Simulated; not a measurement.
# K2OsCl6, a composed functional: a self-consistent calculation at fixed positions

Program: an electronic-structure code (development build), plane waves with its own PAW datasets. The cell is strained, with displaced atoms. It was generated, and needn't be a real material.

## Input

Lengths are in Å, energies in eV and positions fractional. Keys for the starting density, mixing and convergence are left out.

```yaml
crystal:
  lattice:
    - [0.080453, 4.863809, 4.658923]
    - [4.967294, -0.203915, 4.943291]
    - [4.862565, 5.043447, -0.099185]
  atoms:
    - { symbol: K, position: [0.220617, 0.234212, 0.300196] }
    - { symbol: K, position: [0.779593, 0.759053, 0.723516] }
    - { symbol: Os, position: [0.968282, 0.022604, 0.010835] }
    - { symbol: Cl, position: [0.703396, 0.262633, 0.251253] }
    - { symbol: Cl, position: [0.245469, 0.7016, 0.285178] }
    - { symbol: Cl, position: [0.278971, 0.762348, 0.681462] }
    - { symbol: Cl, position: [0.742922, 0.250681, 0.76495] }
    - { symbol: Cl, position: [0.229588, 0.225101, 0.793163] }
    - { symbol: Cl, position: [0.750947, 0.719395, 0.233196] }
kpoints:
  mp_grid: { grid: [4, 3, 3], shift: [0.0, 0.5, 0.5] }
magnetization:
  spin_polarized: false
scf:
  occupations: { method: gaussian, width: 0.0256 }
  lower_state_search: "off"
hamiltonian:
  pseudopotentials: { kind: paw }
  xc: { exchange: slater, correlation: lda }
basis:
  ecutwfc: 420
```

## Result

- Free energy: -20383.1392 eV per cell, -2264.7932 eV per atom (its zero depends on the PAW datasets)
- Energy extrapolated to zero smearing: -20383.1363 eV per cell
- Valence electrons: 76
- k-points at the start of the run: 19
- Spin: not polarised

Electrons near each atom are the smooth valence density's integral over a sphere (radii in Å: K 1.40, Os 1.40, Cl 1.28). The spheres may overlap, only waves up to 11 Å⁻¹ are summed, and the values aren't ionic charges.

| Atom | Electrons |
|---|---|
| K 1 | 7.80 |
| K 2 | 7.79 |
| Os 3 | 14.53 |
| Cl 4 | 6.16 |
| Cl 5 | 6.08 |
| Cl 6 | 6.08 |
| Cl 7 | 6.15 |
| Cl 8 | 6.22 |
| Cl 9 | 6.09 |

Long-wave Fourier components of the smooth valence density, as the integral over the cell of the density times exp(-iG·r), in electrons:

| h k l | d, Å | Re | Im |
|---|---|---|---|
| 0 1 0 | 5.913 | 12.5 | -1.96 |
| 0 0 1 | 5.743 | 8.77 | -1.26 |
| 1 1 1 | 5.601 | 12.5 | -0.19 |
| 1 0 0 | 5.474 | 13.5 | 2.38 |
| 1 0 1 | 5.044 | 9.25 | 6.73 |
| 0 1 1 | 4.872 | 9.45 | -2.42 |
| 1 1 0 | 4.837 | 9.75 | -0.33 |
| 0 1 -1 | 3.634 | 13.2 | -6.97 |
| 1 -1 0 | 3.509 | 12.8 | 2.16 |
| 1 1 2 | 3.500 | 13.1 | -3.85 |
| 1 2 1 | 3.499 | 13.2 | -4.15 |
| 1 0 -1 | 3.370 | 12.5 | 4.98 |
| 2 1 1 | 3.364 | 12.2 | 0.88 |
| 1 -1 1 | 3.102 | 9.73 | 2.09 |

This state isn't known to be the ground state.
